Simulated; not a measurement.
# B4F8, a composed functional: a self-consistent calculation at fixed positions

Program: an electronic-structure code (development build), plane waves with its own PAW datasets. The cell is strained, with displaced atoms. It was generated, and needn't be a real material.

## Input

Lengths are in Å, energies in eV and positions fractional. Keys for the starting density, mixing and convergence are left out.

```yaml
crystal:
  lattice:
    - [5.475101, 0.036255, 0.076936]
    - [0.043154, 6.326103, -0.088111]
    - [-0.976389, -0.070478, 4.751267]
  atoms:
    - { symbol: B, position: [0.610301, 0.067761, 0.478955] }
    - { symbol: B, position: [0.875627, 0.564755, 0.021947] }
    - { symbol: B, position: [0.375507, 0.91983, 0.501078] }
    - { symbol: B, position: [0.110625, 0.430599, 0.994069] }
    - { symbol: F, position: [0.735255, 0.181868, 0.688473] }
    - { symbol: F, position: [0.789804, 0.72564, 0.817481] }
    - { symbol: F, position: [0.277436, 0.796461, 0.328057] }
    - { symbol: F, position: [0.215569, 0.295743, 0.178875] }
    - { symbol: F, position: [0.736399, 0.019687, 0.312229] }
    - { symbol: F, position: [0.733088, 0.531292, 0.194423] }
    - { symbol: F, position: [0.270541, 0.967996, 0.716754] }
    - { symbol: F, position: [0.22205, 0.470149, 0.75491] }
kpoints:
  mp_grid: { grid: [4, 3, 4], shift: [0.0, 0.5, 0.0] }
magnetization:
  spin_polarized: false
scf:
  occupations: { method: gaussian, width: 0.015 }
  lower_state_search: "off"
hamiltonian:
  pseudopotentials: { kind: paw }
  xc: { exchange: r2scan, correlation: pbe }
basis:
  ecutwfc: 500
```

## Result

- Free energy: -7109.4261 eV per cell, -592.4522 eV per atom (its zero depends on the PAW datasets)
- Energy extrapolated to zero smearing: -7109.4261 eV per cell
- Valence electrons: 68
- k-points at the start of the run: 26
- Spin: not polarised

Electrons near each atom are the smooth valence density's integral over a sphere (radii in Å: B 1.15, F 0.96). The spheres may overlap, only waves up to 11 Å⁻¹ are summed, and the values aren't ionic charges.

| Atom | Electrons |
|---|---|
| B 1 | 6.31 |
| B 2 | 5.04 |
| B 3 | 6.35 |
| B 4 | 4.87 |
| F 5 | 6.91 |
| F 6 | 6.80 |
| F 7 | 7.00 |
| F 8 | 6.89 |
| F 9 | 7.01 |
| F 10 | 6.91 |
| F 11 | 6.90 |
| F 12 | 6.80 |

Long-wave Fourier components of the smooth valence density, as its integral over the cell times exp(-iG·r), in electrons:

| h k l | d, Å | Re | Im |
|---|---|---|---|
| 0 1 0 | 6.324 | 1.85 | 1.19 |
| 1 0 0 | 5.378 | 0.32 | 0.11 |
| 0 0 1 | 4.763 | -1.46 | 0.85 |
| 1 1 0 | 4.113 | -8.29 | 0.70 |
| 1 -1 0 | 4.081 | -7.18 | 2.25 |
| 1 0 -1 | 3.952 | 5.11 | -0.58 |
| 0 1 -1 | 3.856 | -14.4 | -1.75 |
| 0 1 1 | 3.755 | -14.4 | 0.92 |
| 1 1 -1 | 3.395 | -6.10 | -1.22 |
| 1 -1 -1 | 3.309 | 10.1 | -1.12 |
| 1 0 1 | 3.274 | 7.83 | 3.26 |
| 0 2 0 | 3.162 | 6.27 | 1.11 |
| 1 -1 1 | 2.925 | 12.9 | -4.28 |
| 1 1 1 | 2.891 | -14.7 | -3.11 |

This state isn't known to be the ground state.
